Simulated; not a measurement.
# Sn4Lu4Mg2, PBE: a self-consistent calculation at fixed positions

Program: an electronic-structure code (development build), plane waves with its own PAW datasets. The cell is a known structure type with other elements put in, then strained and with its atoms displaced. It was generated, and needn't be a real material.

## Input

Lengths are in Å, energies in eV and positions fractional. Keys for the starting density, mixing and convergence are left out.

```yaml
crystal:
  lattice:
    - [7.610897, -0.115219, 0.092792]
    - [-0.115219, 7.592955, -0.031433]
    - [0.054691, -0.018526, 4.484844]
  atoms:
    - { symbol: Sn, position: [0.365405, 0.884077, 0.987507] }
    - { symbol: Sn, position: [0.114381, 0.381655, 0.018902] }
    - { symbol: Sn, position: [0.640437, 0.130287, 0.011562] }
    - { symbol: Sn, position: [0.864298, 0.621191, 0.999844] }
    - { symbol: Lu, position: [0.184016, 0.681292, 0.47841] }
    - { symbol: Lu, position: [0.351596, 0.174889, 0.50674] }
    - { symbol: Lu, position: [0.818676, 0.328788, 0.461926] }
    - { symbol: Lu, position: [0.687931, 0.798952, 0.464586] }
    - { symbol: Mg, position: [0.010874, 0.004931, 0.992934] }
    - { symbol: Mg, position: [0.507078, 0.481876, 0.950127] }
kpoints:
  mp_grid: { grid: [3, 3, 4], shift: [0.5, 0.5, 0.5] }
magnetization:
  spin_polarized: false
scf:
  occupations: { method: fermi_dirac, width: 0.0114 }
  lower_state_search: "off"
hamiltonian:
  pseudopotentials: { kind: paw }
  xc: pbe
basis:
  ecutwfc: 420
```

## Result

- Free energy: -86878.1993 eV per cell, -8687.8199 eV per atom (its zero depends on the PAW datasets)
- Energy extrapolated to zero smearing: -86878.1983 eV per cell
- Valence electrons: 176
- k-points at the start of the run: 18
- Spin: not polarised

Electrons near each atom are the smooth valence density's integral over a sphere (radii in Å: Sn 1.40, Lu 1.40, Mg 1.40). The spheres may overlap, only waves up to 11 Å⁻¹ are summed, and the values aren't ionic charges.

| Atom | Electrons |
|---|---|
| Sn 1 | 12.45 |
| Sn 2 | 12.45 |
| Sn 3 | 12.48 |
| Sn 4 | 12.53 |
| Lu 5 | 22.78 |
| Lu 6 | 22.77 |
| Lu 7 | 22.86 |
| Lu 8 | 22.79 |
| Mg 9 | 8.87 |
| Mg 10 | 8.89 |

Long-wave Fourier components of the smooth valence density, as its integral over the cell times exp(-iG·r), in electrons:

| h k l | d, Å | Re | Im |
|---|---|---|---|
| 1 0 0 | 7.607 | -2.19 | 3.97 |
| 0 1 0 | 7.590 | -3.50 | 0.10 |
| 1 -1 0 | 5.456 | -23.7 | -8.94 |
| 1 1 0 | 5.294 | -19.6 | -1.01 |
| 0 0 1 | 4.484 | -22.2 | -9.66 |
| 1 0 1 | 3.904 | 11.4 | -5.39 |
| 0 1 -1 | 3.874 | 1.00 | -4.46 |
| 0 1 1 | 3.848 | 4.22 | -1.92 |
| 1 0 -1 | 3.822 | -2.14 | 4.38 |
| 2 0 0 | 3.803 | -32.5 | 3.70 |
| 0 2 0 | 3.795 | -33.0 | -1.79 |
| 1 -1 1 | 3.504 | 14.7 | 10.7 |
| 2 -1 0 | 3.442 | -25.0 | 14.3 |
| 1 1 1 | 3.441 | 9.93 | 0.34 |

This state isn't known to be the ground state.
